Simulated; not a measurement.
# CoN2C2Se2, PBE: a self-consistent calculation at fixed positions

Program: an electronic-structure code (development build), plane waves with its own PAW datasets. The cell is a known structure type with other elements put in, at an estimated volume. It was generated, and needn't be a real material.

## Input

Lengths are in Å, energies in eV and positions fractional. Keys for the starting density, mixing and convergence are left out.

```yaml
crystal:
  lattice:
    - [0.0, 3.87173811, 0.0]
    - [5.53918223, -1.93586855, 0.0]
    - [1.81408983, 0.0, -6.14784538]
  atoms:
    - { symbol: Co, position: [0.0, 0.0, 0.0] }
    - { symbol: "N", position: [0.86201, 0.72402, 0.82944] }
    - { symbol: "N", position: [0.13799, 0.27598, 0.17056] }
    - { symbol: C, position: [0.7618, 0.5236, 0.7829] }
    - { symbol: C, position: [0.2382, 0.4764, 0.2171] }
    - { symbol: Se, position: [0.6218, 0.2436, 0.739] }
    - { symbol: Se, position: [0.3782, 0.7564, 0.261] }
kpoints:
  mp_grid: { grid: [5, 4, 3], shift: [0.0, 0.5, 0.0] }
magnetization:
  spin_polarized: false
scf:
  occupations: { method: methfessel_paxton, width: 0.0129 }
  lower_state_search: "off"
hamiltonian:
  pseudopotentials: { kind: paw }
  xc: pbe
basis:
  ecutwfc: 420
```

## Result

- Free energy: -17330.0391 eV per cell, -2475.7199 eV per atom (its zero depends on the PAW datasets)
- Energy extrapolated to zero smearing: -17330.0391 eV per cell
- Valence electrons: 67
- k-points at the start of the run: 30
- Spin: not polarised

Electrons near each atom are the smooth valence density's integral over a sphere (radii in Å: Co 1.39, N 1.02, C 1.06, Se 1.40). The spheres may overlap, only waves up to 11 Å⁻¹ are summed, and the values aren't ionic charges.

| Atom | Electrons |
|---|---|
| Co 1 | 16.34 |
| N 2 | 5.15 |
| N 3 | 5.15 |
| C 4 | 4.76 |
| C 5 | 4.76 |
| Se 6 | 15.50 |
| Se 7 | 15.50 |

Long-wave Fourier components of the smooth valence density, as its integral over the cell times exp(-iG·r), in electrons:

| h k l | d, Å | Re | Im |
|---|---|---|---|
| 0 0 1 | 6.148 | 19.4 | 0.00 |
| 0 1 0 | 5.313 | 8.41 | 0.00 |
| 0 1 1 | 4.737 | 31.2 | 0.00 |
| 1 -1 0 | 3.638 | 1.61 | 0.00 |
| 1 0 0 | 3.638 | 1.61 | 0.00 |
| 0 1 -1 | 3.553 | -4.73 | 0.00 |
| 1 0 1 | 3.273 | -8.83 | 0.00 |
| 1 -1 -1 | 3.273 | -8.83 | 0.00 |
| 0 0 2 | 3.074 | -16.9 | 0.00 |
| 0 1 2 | 3.063 | 7.65 | 0.00 |
| 1 -1 1 | 3.006 | 39.5 | 0.00 |
| 1 0 -1 | 3.006 | 39.5 | 0.00 |
| 0 2 1 | 2.737 | 16.0 | 0.00 |
| 0 2 0 | 2.656 | -10.3 | 0.00 |

This state isn't known to be the ground state.
